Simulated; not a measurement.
# Br8PdGa2, PBE: a self-consistent calculation at fixed positions

Program: an electronic-structure code (development build), plane waves with its own PAW datasets. The cell is strained, with displaced atoms. It was generated, and needn't be a real material.

## Input

Lengths are in Å, energies in eV and positions fractional. Keys for the starting density, mixing and convergence are left out.

```yaml
crystal:
  lattice:
    - [6.296116, 4.061637, -0.006557]
    - [6.391846, -4.211822, -0.015063]
    - [0.575391, -0.014241, -7.251184]
  atoms:
    - { symbol: Br, position: [0.315361, 0.918443, 0.845912] }
    - { symbol: Br, position: [0.116917, 0.664837, 0.146534] }
    - { symbol: Br, position: [0.663845, 0.109505, 0.172126] }
    - { symbol: Br, position: [0.917114, 0.328574, 0.858973] }
    - { symbol: Br, position: [0.376909, 0.399563, 0.696084] }
    - { symbol: Br, position: [0.571753, 0.633808, 0.328083] }
    - { symbol: Pd, position: [0.98433, 0.012259, 0.995307] }
    - { symbol: Br, position: [0.153432, 0.190396, 0.38509] }
    - { symbol: Br, position: [0.838975, 0.829885, 0.6394] }
    - { symbol: Ga, position: [0.19624, 0.212444, 0.673021] }
    - { symbol: Ga, position: [0.769987, 0.803891, 0.328993] }
kpoints:
  mp_grid: { grid: [3, 3, 3], shift: [0.0, 0.0, 0.5] }
magnetization:
  spin_polarized: false
scf:
  occupations: { method: fermi_dirac }
  lower_state_search: "off"
hamiltonian:
  pseudopotentials: { kind: paw }
  xc: pbe
basis:
  ecutwfc: 420
```

## Result

- Free energy: -36811.3822 eV per cell, -3346.4893 eV per atom (its zero depends on the PAW datasets)
- Energy extrapolated to zero smearing: -36811.3793 eV per cell
- Valence electrons: 100
- k-points at the start of the run: 14
- Spin: not polarised

Electrons near each atom are the smooth valence density's integral over a sphere (radii in Å: Br 1.40, Pd 1.40, Ga 1.40). The spheres may overlap, only waves up to 11 Å⁻¹ are summed, and the values aren't ionic charges.

| Atom | Electrons |
|---|---|
| Br 1 | 6.10 |
| Br 2 | 5.98 |
| Br 3 | 6.08 |
| Br 4 | 6.16 |
| Br 5 | 6.06 |
| Br 6 | 6.04 |
| Pd 7 | 17.21 |
| Br 8 | 6.19 |
| Br 9 | 6.04 |
| Ga 10 | 12.48 |
| Ga 11 | 12.01 |

Long-wave Fourier components of the smooth valence density, as its integral over the cell times exp(-iG·r), in electrons:

| h k l | d, Å | Re | Im |
|---|---|---|---|
| 0 0 1 | 7.250 | 5.54 | 1.16 |
| 0 1 0 | 6.997 | 23.2 | -1.97 |
| 1 0 0 | 6.850 | 22.7 | -0.65 |
| 1 1 0 | 6.322 | -4.77 | -0.44 |
| 0 1 1 | 5.156 | 34.0 | -1.88 |
| 1 0 1 | 5.087 | 35.9 | 4.79 |
| 1 1 1 | 4.968 | 38.4 | 0.53 |
| 0 1 -1 | 4.922 | -6.89 | -1.12 |
| 1 0 -1 | 4.878 | -6.09 | -3.62 |
| 1 1 -1 | 4.585 | 17.0 | 1.45 |
| 1 -1 0 | 4.136 | 35.9 | 8.55 |
| 1 2 0 | 3.791 | -6.84 | -0.28 |
| 2 1 0 | 3.721 | -6.99 | -1.05 |
| 0 0 2 | 3.625 | -8.16 | 2.13 |

This state isn't known to be the ground state.
